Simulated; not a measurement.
# Dy2As4Ni2, PBE: a self-consistent calculation at fixed positions

Program: an electronic-structure code (development build), plane waves with its own PAW datasets. The cell is a known structure type with other elements put in, then strained and with its atoms displaced. It was generated, and needn't be a real material.

## Input

Lengths are in Å, energies in eV and positions fractional. Keys for the starting density, mixing and convergence are left out.

```yaml
crystal:
  lattice:
    - [3.785709, -0.060829, 0.010059]
    - [-0.060829, 3.779129, -0.045345]
    - [0.025503, -0.114962, 9.55329]
  atoms:
    - { symbol: Dy, position: [0.242469, 0.186292, 0.23435] }
    - { symbol: Dy, position: [0.721916, 0.776812, 0.751698] }
    - { symbol: As, position: [0.747754, 0.235898, 0.990155] }
    - { symbol: As, position: [0.218697, 0.79685, 0.001045] }
    - { symbol: As, position: [0.657477, 0.760227, 0.34966] }
    - { symbol: As, position: [0.255585, 0.223707, 0.669755] }
    - { symbol: Ni, position: [0.73168, 0.231422, 0.498621] }
    - { symbol: Ni, position: [0.206759, 0.683465, 0.479504] }
kpoints:
  mp_grid: { grid: [5, 5, 2], shift: [0.5, 0.5, 0.5] }
magnetization:
  spin_polarized: false
scf:
  occupations: { method: fermi_dirac }
  lower_state_search: "off"
hamiltonian:
  pseudopotentials: { kind: paw }
  xc: pbe
basis:
  ecutwfc: 420
```

## Result

- Free energy: -52312.6714 eV per cell, -6539.0839 eV per atom (its zero depends on the PAW datasets)
- Energy extrapolated to zero smearing: -52311.9633 eV per cell
- Valence electrons: 136
- k-points at the start of the run: 25
- Spin: not polarised

Electrons near each atom are the smooth valence density's integral over a sphere (radii in Å: Dy 1.40, As 1.40, Ni 1.38). The spheres may overlap, only waves up to 11 Å⁻¹ are summed, and the values aren't ionic charges.

| Atom | Electrons |
|---|---|
| Dy 1 | 18.16 |
| Dy 2 | 18.15 |
| As 3 | 14.20 |
| As 4 | 14.24 |
| As 5 | 14.69 |
| As 6 | 14.37 |
| Ni 7 | 17.91 |
| Ni 8 | 18.00 |

Long-wave Fourier components of the smooth valence density, as its integral over the cell times exp(-iG·r), in electrons:

| h k l | d, Å | Re | Im |
|---|---|---|---|
| 0 0 1 | 9.551 | -19.4 | -0.56 |
| 0 0 2 | 4.776 | 13.5 | 4.21 |
| 1 0 0 | 3.784 | -4.27 | -1.45 |
| 0 1 0 | 3.777 | 10.9 | -0.55 |
| 0 1 -1 | 3.541 | 13.5 | -0.15 |
| 1 0 1 | 3.524 | -9.47 | -0.68 |
| 1 0 -1 | 3.512 | 16.6 | -2.62 |
| 0 1 1 | 3.484 | 1.79 | -2.73 |
| 0 0 3 | 3.184 | 9.78 | -8.38 |
| 0 1 -2 | 2.997 | 14.0 | 2.32 |
| 1 0 2 | 2.973 | -10.0 | -0.62 |
| 1 0 -2 | 2.959 | 24.6 | 7.82 |
| 0 1 2 | 2.929 | -29.7 | -3.72 |
| 1 -1 0 | 2.717 | -4.72 | 1.87 |

This state isn't known to be the ground state.
